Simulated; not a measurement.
# Fe2F4SrRh, PBE +U: a self-consistent calculation at fixed positions

Program: an electronic-structure code (development build), plane waves with its own PAW datasets. The cell is a stack of two films. It was generated, and needn't be a real material.

## Input

Lengths are in Å, energies in eV and positions fractional. Keys for the starting density, mixing and convergence are left out.

```yaml
crystal:
  lattice:
    - [4.153944, -0.056894, -0.029535]
    - [-0.047426, 3.416051, 0.055605]
    - [-0.060387, 0.136386, 8.524731]
  atoms:
    - { symbol: Fe, position: [0.530691, 0.663088, 0.532274], spin: 4.0 }
    - { symbol: Fe, position: [0.018343, 0.163624, 0.236785], spin: -4.0 }
    - { symbol: F, position: [0.821059, 0.675727, 0.115335] }
    - { symbol: F, position: [0.326646, 0.161397, 0.052934] }
    - { symbol: F, position: [0.220851, 0.662423, 0.354592] }
    - { symbol: F, position: [0.73193, 0.174127, 0.413044] }
    - { symbol: Sr, position: [0.860083, 0.760451, 0.895137] }
    - { symbol: Rh, position: [0.366948, 0.252037, 0.699183], spin: 1.0 }
kpoints:
  mp_grid: { grid: [4, 5, 2], shift: [0.5, 0.0, 0.5] }
magnetization:
  spin_polarized: true
scf:
  occupations: { method: fermi_dirac, width: 0.0115 }
hamiltonian:
  pseudopotentials: { kind: paw }
  xc: pbe
  hubbard:
    projectors: all-electron-ortho-atomic
    sites: [{ species: Fe, l: d, u_eff: 4.44 }]
basis:
  ecutwfc: 420
```

## Result

- Free energy: -22137.8317 eV per cell, -2767.2290 eV per atom (its zero depends on the PAW datasets)
- Energy extrapolated to zero smearing: -22137.8317 eV per cell
- Valence electrons: 87
- k-points at the start of the run: 20
- Spin: collinear
- Total spin moment of the cell: about 1.0 μB

Electrons near each atom are the smooth valence density's integral over a sphere (radii in Å: Fe 1.40, F 0.96, Sr 1.40, Rh 1.40). The spheres may overlap, only waves up to 11 Å⁻¹ are summed, and the values aren't ionic charges. The spin moments are the program's own, from other spheres that don't overlap.

| Atom | Electrons | Spin moment, μB |
|---|---|---|
| Fe 1 | 15.74 | 3.41 |
| Fe 2 | 15.34 | -3.35 |
| F 3 | 6.84 | -0.04 |
| F 4 | 6.69 | -0.02 |
| F 5 | 6.74 | 0.01 |
| F 6 | 6.75 | 0.00 |
| Sr 7 | 8.47 | 0.01 |
| Rh 8 | 16.45 | 0.63 |

Long-wave Fourier components of the smooth valence density, as its integral over the cell times exp(-iG·r), in electrons:

| h k l | d, Å | Re | Im |
|---|---|---|---|
| 0 0 1 | 8.521 | -10.1 | -7.02 |
| 0 0 2 | 4.260 | -3.19 | -7.82 |
| 1 0 0 | 4.152 | -4.62 | -3.86 |
| 1 0 -1 | 3.753 | 13.5 | 23.6 |
| 1 0 1 | 3.713 | 22.1 | -20.3 |
| 0 1 0 | 3.414 | 0.22 | -6.49 |
| 0 1 1 | 3.204 | 5.94 | -7.88 |
| 0 1 -1 | 3.135 | 8.45 | 3.05 |
| 1 0 -2 | 2.994 | -11.5 | 1.56 |
| 1 0 2 | 2.954 | -21.9 | 20.2 |
| 0 0 3 | 2.840 | 0.30 | -1.33 |
| 0 1 2 | 2.707 | -12.6 | 21.8 |
| 1 -1 0 | 2.673 | 20.2 | 2.57 |
| 0 1 -2 | 2.623 | -0.73 | 17.8 |

This state isn't known to be the ground state.
